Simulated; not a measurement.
# Cs2SBr5, BLYP: a self-consistent calculation at fixed positions

Program: an electronic-structure code (development build), plane waves with its own PAW datasets. The cell is a crystal's, with a point defect. It was generated, and needn't be a real material.

## Input

Lengths are in Å, energies in eV and positions fractional. Keys for the starting density, mixing and convergence are left out.

```yaml
crystal:
  lattice:
    - [-0.075403, 5.178548, 5.158038]
    - [5.233431, -0.093334, 5.17597]
    - [5.322275, 5.285324, -0.182179]
  atoms:
    - { symbol: Cs, position: [0.249352, 0.295199, 0.21847] }
    - { symbol: Cs, position: [0.750252, 0.768472, 0.706498] }
    - { symbol: S, position: [0.010344, 0.983476, 0.026968] }
    - { symbol: Br, position: [0.73449, 0.283701, 0.243861] }
    - { symbol: Br, position: [0.255891, 0.719107, 0.797422] }
    - { symbol: Br, position: [0.763258, 0.251358, 0.769946] }
    - { symbol: Br, position: [0.310819, 0.278413, 0.72021] }
    - { symbol: Br, position: [0.726185, 0.818639, 0.247685] }
kpoints:
  mp_grid: { grid: [3, 3, 3], shift: [0.5, 0.5, 0.0] }
magnetization:
  spin_polarized: false
scf:
  occupations: { method: fermi_dirac }
  lower_state_search: "off"
hamiltonian:
  pseudopotentials: { kind: paw }
  xc: blyp
basis:
  ecutwfc: 420
```

## Result

- Free energy: -26265.0600 eV per cell, -3283.1325 eV per atom (its zero depends on the PAW datasets)
- Energy extrapolated to zero smearing: -26264.9936 eV per cell
- Valence electrons: 59
- k-points at the start of the run: 14
- Spin: not polarised

Electrons near each atom are the smooth valence density's integral over a sphere (radii in Å: Cs 1.40, S 1.32, Br 1.40). The spheres may overlap, only waves up to 11 Å⁻¹ are summed, and the values aren't ionic charges.

| Atom | Electrons |
|---|---|
| Cs 1 | 6.70 |
| Cs 2 | 6.69 |
| S 3 | 4.91 |
| Br 4 | 5.99 |
| Br 5 | 5.99 |
| Br 6 | 5.97 |
| Br 7 | 5.97 |
| Br 8 | 6.02 |

Long-wave Fourier components of the smooth valence density, as its integral over the cell times exp(-iG·r), in electrons:

| h k l | d, Å | Re | Im |
|---|---|---|---|
| 0 0 1 | 6.247 | 5.89 | 4.58 |
| 0 1 0 | 6.109 | 2.61 | -5.66 |
| 1 0 0 | 6.080 | 1.53 | 5.68 |
| 1 1 1 | 5.965 | 7.21 | 4.96 |
| 0 1 1 | 5.314 | -2.78 | -1.99 |
| 1 0 1 | 5.276 | 8.06 | -3.98 |
| 1 1 0 | 5.253 | -1.21 | 6.56 |
| 0 1 -1 | 3.795 | 7.18 | 0.83 |
| 1 0 -1 | 3.795 | 0.49 | -1.17 |
| 1 1 2 | 3.747 | 7.71 | 2.77 |
| 1 -1 0 | 3.741 | 7.15 | 2.45 |
| 1 2 1 | 3.679 | 1.23 | 3.16 |
| 2 1 1 | 3.654 | 8.63 | 3.33 |
| 0 1 2 | 3.239 | 1.86 | 3.23 |

This state isn't known to be the ground state.
